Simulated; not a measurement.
# I6Y4N2, a composed functional: a self-consistent calculation at fixed positions

Program: an electronic-structure code (development build), plane waves with its own PAW datasets. The cell is a known structure type with other elements put in, then strained and with its atoms displaced. It was generated, and needn't be a real material.

## Input

Lengths are in Å, energies in eV and positions fractional. Keys for the starting density, mixing and convergence are left out.

```yaml
crystal:
  lattice:
    - [0.02066, 4.33598, 0.047449]
    - [8.574272, -2.127141, -0.11083]
    - [-3.033001, 2.042999, -10.20829]
  atoms:
    - { symbol: I, position: [0.72828, 0.653225, 0.111317] }
    - { symbol: I, position: [0.220469, 0.337396, 0.87107] }
    - { symbol: I, position: [0.943748, 0.629576, 0.734254] }
    - { symbol: I, position: [0.062852, 0.381465, 0.269026] }
    - { symbol: I, position: [0.676714, 0.824995, 0.475661] }
    - { symbol: I, position: [0.328388, 0.182161, 0.521102] }
    - { symbol: "Y", position: [0.160032, 0.974723, 0.699675] }
    - { symbol: "Y", position: [0.866598, 0.008594, 0.298567] }
    - { symbol: "N", position: [0.539497, 0.979744, 0.840133] }
    - { symbol: "N", position: [0.411894, 0.014641, 0.170963] }
    - { symbol: "Y", position: [0.407735, 0.782819, 0.946952] }
    - { symbol: "Y", position: [0.602163, 0.226398, 0.043286] }
kpoints:
  mp_grid: { grid: [4, 2, 2], shift: [0.5, 0.5, 0.5] }
magnetization:
  spin_polarized: false
scf:
  occupations: { method: fermi_dirac, width: 0.0456 }
  lower_state_search: "off"
hamiltonian:
  pseudopotentials: { kind: paw }
  xc: { exchange: { b88: 0.34, rpbe: 0.66 }, correlation: pbe }
basis:
  ecutwfc: 420
```

## Result

- Free energy: -61374.7929 eV per cell, -5114.5661 eV per atom (its zero depends on the PAW datasets)
- Energy extrapolated to zero smearing: -61374.7929 eV per cell
- Valence electrons: 156
- k-points at the start of the run: 8
- Spin: not polarised

Electrons near each atom are the smooth valence density's integral over a sphere (radii in Å: I 1.40, Y 1.40, N 1.02). The spheres may overlap, only waves up to 11 Å⁻¹ are summed, and the values aren't ionic charges.

| Atom | Electrons |
|---|---|
| I 1 | 15.18 |
| I 2 | 15.17 |
| I 3 | 15.17 |
| I 4 | 15.13 |
| I 5 | 15.23 |
| I 6 | 15.19 |
| Y 7 | 8.75 |
| Y 8 | 8.77 |
| N 9 | 4.66 |
| N 10 | 4.58 |
| Y 11 | 8.81 |
| Y 12 | 8.70 |

Long-wave Fourier components of the smooth valence density, as its integral over the cell times exp(-iG·r), in electrons:

| h k l | d, Å | Re | Im |
|---|---|---|---|
| 0 0 1 | 10.261 | 6.02 | 1.34 |
| 0 1 0 | 8.253 | 6.37 | 1.02 |
| 0 1 -1 | 7.521 | -12.5 | 0.41 |
| 0 1 1 | 5.709 | -26.7 | 0.95 |
| 0 0 2 | 5.130 | -3.20 | 2.26 |
| 0 1 -2 | 5.021 | 3.33 | -0.92 |
| 0 2 -1 | 4.255 | -10.7 | 2.18 |
| 1 0 0 | 4.186 | 1.56 | -1.83 |
| 1 -1 1 | 4.145 | 6.38 | -1.41 |
| 0 2 0 | 4.127 | -16.7 | 2.57 |
| 1 -1 0 | 4.066 | 15.2 | 0.71 |
| 1 0 1 | 4.039 | 12.6 | 2.58 |
| 0 1 2 | 3.902 | 23.8 | 1.06 |
| 0 2 -2 | 3.760 | -4.30 | -1.23 |

This state isn't known to be the ground state.
